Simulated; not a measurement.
# Sb3Lu, RPBE: a self-consistent calculation at fixed positions

Program: an electronic-structure code (development build), plane waves with its own PAW datasets. The cell is a known structure type with other elements put in, at an estimated volume. It was generated, and needn't be a real material.

## Input

Lengths are in Å, energies in eV and positions fractional. Keys for the starting density, mixing and convergence are left out.

```yaml
crystal:
  lattice:
    - [4.695709, 0.0, 0.0]
    - [0.0, 4.695709, 0.0]
    - [0.0, 0.0, 4.695709]
  atoms:
    - { symbol: Sb, position: [0.0, 0.5, 0.5] }
    - { symbol: Sb, position: [0.5, 0.0, 0.5] }
    - { symbol: Sb, position: [0.5, 0.5, 0.0] }
    - { symbol: Lu, position: [0.0, 0.0, 0.0] }
kpoints:
  mp_grid: { grid: [4, 4, 4], shift: [0.0, 0.0, 0.0] }
magnetization:
  spin_polarized: false
scf:
  occupations: { method: fermi_dirac, width: 0.1482 }
  lower_state_search: "off"
hamiltonian:
  pseudopotentials: { kind: paw }
  xc: rpbe
basis:
  ecutwfc: 420
```

## Result

- Free energy: -34225.2381 eV per cell, -8556.3095 eV per atom (its zero depends on the PAW datasets)
- Energy extrapolated to zero smearing: -34225.1638 eV per cell
- Valence electrons: 70
- k-points at the start of the run: 10
- Spin: not polarised

Electrons near each atom are the smooth valence density's integral over a sphere (radii in Å: Sb 1.40, Lu 1.40). The spheres may overlap, only waves up to 11 Å⁻¹ are summed, and the values aren't ionic charges.

| Atom | Electrons |
|---|---|
| Sb 1 | 13.06 |
| Sb 2 | 13.06 |
| Sb 3 | 13.06 |
| Lu 4 | 22.76 |

Long-wave Fourier components of the smooth valence density, as its integral over the cell times exp(-iG·r), in electrons:

| h k l | d, Å | Re | Im |
|---|---|---|---|
| 0 0 1 | 4.696 | 9.08 | 0.00 |
| 0 1 0 | 4.696 | 9.08 | 0.00 |
| 1 0 0 | 4.696 | 9.08 | 0.00 |
| 0 1 1 | 3.320 | 8.44 | 0.00 |
| 0 1 -1 | 3.320 | 8.44 | 0.00 |
| 1 0 1 | 3.320 | 8.44 | 0.00 |
| 1 0 -1 | 3.320 | 8.44 | 0.00 |
| 1 1 0 | 3.320 | 8.44 | 0.00 |
| 1 -1 0 | 3.320 | 8.44 | 0.00 |
| 1 1 1 | 2.711 | 40.3 | 0.00 |
| 1 1 -1 | 2.711 | 40.3 | 0.00 |
| 1 -1 1 | 2.711 | 40.3 | 0.00 |
| 1 -1 -1 | 2.711 | 40.3 | 0.00 |
| 0 0 2 | 2.348 | 35.5 | 0.00 |

This state isn't known to be the ground state.
